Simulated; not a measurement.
# Cu2CaPb2, a composed functional: a self-consistent calculation at fixed positions

Program: an electronic-structure code (development build), plane waves with its own PAW datasets. The cell is a known structure type with other elements put in, at an estimated volume. It was generated, and needn't be a real material.

## Input

Lengths are in Å, energies in eV and positions fractional. Keys for the starting density, mixing and convergence are left out.

```yaml
crystal:
  lattice:
    - [2.12897, 3.687484, 0.0]
    - [-2.12897, 3.687484, 0.0]
    - [0.0, 0.0, 7.049375]
  atoms:
    - { symbol: Cu, position: [0.3333, 0.3334, 0.37649] }
    - { symbol: Cu, position: [0.6667, 0.6666, 0.62351] }
    - { symbol: Ca, position: [0.0, 0.0, 0.0] }
    - { symbol: Pb, position: [0.3333, 0.3334, 0.7463] }
    - { symbol: Pb, position: [0.6667, 0.6666, 0.2537] }
kpoints:
  mp_grid: { grid: [5, 5, 3], shift: [0.0, 0.0, 0.5] }
magnetization:
  spin_polarized: false
scf:
  occupations: { method: fermi_dirac }
  lower_state_search: "off"
hamiltonian:
  pseudopotentials: { kind: paw }
  xc: { exchange: { b88: 0.7, rpw86: 0.3 }, correlation: pbe }
basis:
  ecutwfc: 420
```

## Result

- Free energy: -39028.7980 eV per cell, -7805.7596 eV per atom (its zero depends on the PAW datasets)
- Energy extrapolated to zero smearing: -39028.7417 eV per cell
- Valence electrons: 76
- k-points at the start of the run: 24
- Spin: not polarised

Electrons near each atom are the smooth valence density's integral over a sphere (radii in Å: Cu 1.40, Ca 1.40, Pb 1.40). The spheres may overlap, only waves up to 11 Å⁻¹ are summed, and the values aren't ionic charges.

| Atom | Electrons |
|---|---|
| Cu 1 | 18.60 |
| Cu 2 | 18.60 |
| Ca 3 | 8.61 |
| Pb 4 | 12.32 |
| Pb 5 | 12.32 |

Long-wave Fourier components of the smooth valence density, as its integral over the cell times exp(-iG·r), in electrons:

| h k l | d, Å | Re | Im |
|---|---|---|---|
| 0 0 1 | 7.049 | -17.6 | 0.00 |
| 0 1 0 | 3.688 | -18.3 | 0.00 |
| 1 0 0 | 3.688 | -18.3 | 0.00 |
| 1 1 0 | 3.688 | -18.3 | 0.00 |
| 0 0 2 | 3.525 | -10.5 | 0.00 |
| 0 1 1 | 3.268 | 12.6 | 0.00 |
| 0 1 -1 | 3.268 | 21.1 | 0.00 |
| 1 0 1 | 3.268 | 12.6 | 0.00 |
| 1 0 -1 | 3.268 | 21.1 | 0.00 |
| 1 1 1 | 3.268 | 21.1 | 0.00 |
| 1 1 -1 | 3.268 | 12.6 | 0.00 |
| 0 1 2 | 2.548 | 33.5 | 0.00 |
| 0 1 -2 | 2.548 | -11.9 | 0.00 |
| 1 0 2 | 2.548 | 33.5 | 0.00 |

This state isn't known to be the ground state.
